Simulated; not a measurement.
# Sc4N4, a composed functional: a self-consistent calculation at fixed positions

Program: an electronic-structure code (development build), plane waves with its own PAW datasets. The cell is disordered. It was generated, and needn't be a real material.

## Input

Lengths are in Å, energies in eV and positions fractional. Keys for the starting density, mixing and convergence are left out.

```yaml
crystal:
  lattice:
    - [4.967249, 0.665551, 2.778718]
    - [-1.422136, 4.765762, 0.443117]
    - [-0.916239, 0.24412, 3.666049]
  atoms:
    - { symbol: Sc, position: [0.626573, 0.913594, 0.126456] }
    - { symbol: Sc, position: [0.020598, 0.882209, 0.404095] }
    - { symbol: Sc, position: [0.267826, 0.542029, 0.026428] }
    - { symbol: Sc, position: [0.347842, 0.12481, 0.68168] }
    - { symbol: "N", position: [0.072717, 0.411773, 0.636428] }
    - { symbol: "N", position: [0.816884, 0.294327, 0.219674] }
    - { symbol: "N", position: [0.645717, 0.685388, 0.685762] }
    - { symbol: "N", position: [0.896279, 0.634443, 0.004969] }
kpoints:
  mp_grid: { grid: [4, 4, 5], shift: [0.0, 0.5, 0.5] }
magnetization:
  spin_polarized: false
scf:
  occupations: { method: methfessel_paxton, width: 0.0543 }
  lower_state_search: "off"
hamiltonian:
  pseudopotentials: { kind: paw }
  xc: { exchange: { slater: 0.86, rpbe: 0.14 }, correlation: pbesol }
basis:
  ecutwfc: 420
```

## Result

- Free energy: -9805.8373 eV per cell, -1225.7297 eV per atom (its zero depends on the PAW datasets)
- Energy extrapolated to zero smearing: -9805.8374 eV per cell
- Valence electrons: 64
- k-points at the start of the run: 40
- Spin: not polarised

Electrons near each atom are the smooth valence density's integral over a sphere (radii in Å: Sc 1.40, N 1.02). The spheres may overlap, only waves up to 11 Å⁻¹ are summed, and the values aren't ionic charges.

| Atom | Electrons |
|---|---|
| Sc 1 | 10.05 |
| Sc 2 | 10.02 |
| Sc 3 | 10.16 |
| Sc 4 | 9.87 |
| N 5 | 4.60 |
| N 6 | 4.55 |
| N 7 | 4.71 |
| N 8 | 4.71 |

Long-wave Fourier components of the smooth valence density, as the integral over the cell of the density times exp(-iG·r), in electrons:

| h k l | d, Å | Re | Im |
|---|---|---|---|
| 1 0 0 | 5.451 | 2.99 | -2.80 |
| 0 1 0 | 4.812 | 2.01 | 7.23 |
| 1 -1 0 | 3.934 | 0.87 | 2.69 |
| 0 0 1 | 3.532 | 3.59 | -1.42 |
| 1 0 1 | 3.469 | 2.45 | -2.80 |
| 1 1 0 | 3.351 | -11.5 | 5.73 |
| 0 1 1 | 3.266 | -3.54 | 0.10 |
| 1 1 1 | 3.030 | 2.61 | -4.99 |
| 2 0 0 | 2.725 | -2.53 | -0.83 |
| 1 -1 1 | 2.638 | -0.91 | 14.7 |
| 1 0 -1 | 2.630 | -12.4 | 6.01 |
| 1 -1 -1 | 2.618 | -11.0 | 6.18 |
| 0 1 -1 | 2.557 | -10.6 | 7.11 |
| 2 -1 0 | 2.553 | -1.91 | -6.58 |

This state isn't known to be the ground state.
